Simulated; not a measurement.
# Hg4Cl4, LC-ωPBE: a self-consistent calculation at fixed positions

Program: an electronic-structure code (development build), plane waves with its own PAW datasets. The cell is strained, with displaced atoms. It was generated, and needn't be a real material.

## Input

Lengths are in Å, energies in eV and positions fractional. Keys for the starting density, mixing and convergence are left out.

```yaml
crystal:
  lattice:
    - [-2.132935, 1.988571, 5.379806]
    - [4.618627, 0.12325, 0.094272]
    - [2.379435, 6.863503, -5.647329]
  atoms:
    - { symbol: Hg, position: [0.176201, 0.12251, 0.940471] }
    - { symbol: Hg, position: [0.681539, 0.13234, 0.438636] }
    - { symbol: Hg, position: [0.331136, 0.893269, 0.553165] }
    - { symbol: Hg, position: [0.83414, 0.894688, 0.060714] }
    - { symbol: Cl, position: [0.015696, 0.342607, 0.335481] }
    - { symbol: Cl, position: [0.491313, 0.335508, 0.834045] }
    - { symbol: Cl, position: [0.485879, 0.660362, 0.16141] }
    - { symbol: Cl, position: [0.997081, 0.665504, 0.667173] }
kpoints:
  mp_grid: { grid: [2, 3, 1], shift: [0, 0, 0] }
magnetization:
  spin_polarized: false
scf:
  occupations: { method: cold, width: 0.033 }
hamiltonian:
  pseudopotentials: { kind: paw }
  xc: lc_wpbe
basis:
  ecutwfc: 420
```

## Result

The hybrid ran on the mesh above. Its free energy and density were then corrected to a 4×4×2 mesh, by adding the change that a PBE run showed between the two meshes.

- Free energy: -59540.9047 eV per cell, -7442.6131 eV per atom (its zero depends on the PAW datasets)
- Valence electrons: 108
- k-points at the start of the run: 4
- Spin: not polarised

Electrons near each atom are the smooth valence density's integral over a sphere (radii in Å: Hg 1.40, Cl 1.28). The spheres may overlap, only waves up to 11 Å⁻¹ are summed, and the values aren't ionic charges.

| Atom | Electrons |
|---|---|
| Hg 1 | 18.59 |
| Hg 2 | 18.53 |
| Hg 3 | 18.51 |
| Hg 4 | 18.52 |
| Cl 5 | 6.25 |
| Cl 6 | 6.29 |
| Cl 7 | 6.23 |
| Cl 8 | 6.23 |

Long-wave Fourier components of the smooth valence density, as the integral over the cell of the density times exp(-iG·r), in electrons:

| h k l | d, Å | Re | Im |
|---|---|---|---|
| 0 0 1 | 8.371 | -0.07 | -0.87 |
| 1 0 -1 | 5.482 | -2.94 | -0.57 |
| 1 0 0 | 5.468 | 0.79 | -1.20 |
| 0 1 0 | 4.318 | 35.7 | -3.02 |
| 0 0 2 | 4.186 | 36.2 | 0.96 |
| 1 -1 -1 | 4.185 | 36.4 | 0.77 |
| 0 1 1 | 4.119 | 0.51 | 0.16 |
| 1 0 -2 | 4.028 | -0.88 | -0.12 |
| 1 0 1 | 4.011 | 35.1 | -1.31 |
| 1 -1 0 | 3.886 | 0.21 | -0.18 |
| 1 -1 -2 | 3.615 | -1.11 | 0.28 |
| 0 1 -1 | 3.607 | 0.49 | 0.55 |
| 0 1 2 | 3.282 | 69.3 | -2.42 |
| 1 -1 1 | 3.102 | 66.0 | 2.53 |

This state isn't known to be the ground state.
